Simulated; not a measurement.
# Ni4In2, PBE: a self-consistent calculation at fixed positions

Program: an electronic-structure code (development build), plane waves with its own PAW datasets. The cell matches entry 1538616 of the Crystallography Open Database, at 1.003 times its volume per atom.

## Input

Lengths are in Å, energies in eV and positions fractional. Keys for the starting density, mixing and convergence are left out.

```yaml
crystal:
  lattice:
    - [4.26981972, 0.0, 0.0]
    - [-2.13490986, 3.697774, 0.0]
    - [0.0, 0.0, 5.16883452]
  atoms:
    - { symbol: Ni, position: [0.3333, 0.6667, 0.75] }
    - { symbol: Ni, position: [0.6666, 0.3333, 0.25] }
    - { symbol: Ni, position: [0.0, 0.0, 0.0] }
    - { symbol: Ni, position: [0.0, 0.0, 0.5] }
    - { symbol: In, position: [0.3333, 0.6667, 0.25] }
    - { symbol: In, position: [0.6666, 0.3333, 0.75] }
kpoints:
  mp_grid: { grid: [5, 5, 4], shift: [0.0, 0.0, 0.0] }
magnetization:
  spin_polarized: true
scf:
  occupations: { method: tetrahedron }
hamiltonian:
  pseudopotentials: { kind: paw }
  xc: pbe
basis:
  ecutwfc: 420
```

## Result

- Free energy: -34554.6218 eV per cell, -5759.1036 eV per atom (its zero depends on the PAW datasets)
- Valence electrons: 98
- k-points at the start of the run: 27
- Spin: collinear, with every site's spin moment under 0.01 μB

Electrons near each atom are the smooth valence density's integral over a sphere (radii in Å: Ni 1.38, In 1.40). The spheres may overlap, only waves up to 11 Å⁻¹ are summed, and the values aren't ionic charges.

| Atom | Electrons |
|---|---|
| Ni 1 | 17.84 |
| Ni 2 | 17.84 |
| Ni 3 | 17.59 |
| Ni 4 | 17.59 |
| In 5 | 11.83 |
| In 6 | 11.83 |

Long-wave Fourier components of the smooth valence density, as its integral over the cell times exp(-iG·r), in electrons:

| h k l | d, Å | Re | Im |
|---|---|---|---|
| 0 1 0 | 3.698 | 6.00 | 0.00 |
| 1 0 0 | 3.698 | 5.98 | -0.01 |
| 1 -1 0 | 3.698 | 5.98 | -0.01 |
| 0 1 1 | 3.007 | -10.5 | 0.00 |
| 0 1 -1 | 3.007 | 10.5 | 0.00 |
| 1 0 1 | 3.007 | 10.5 | 0.00 |
| 1 0 -1 | 3.007 | -10.5 | 0.00 |
| 1 -1 1 | 3.007 | -10.5 | 0.00 |
| 1 -1 -1 | 3.007 | 10.5 | 0.00 |
| 0 0 2 | 2.584 | -13.2 | 0.00 |
| 1 1 0 | 2.135 | 54.5 | 0.01 |
| 1 -2 0 | 2.135 | 54.5 | 0.01 |
| 2 -1 0 | 2.135 | 54.5 | 0.02 |
| 0 1 2 | 2.118 | 38.0 | 0.00 |

This state isn't known to be the ground state.
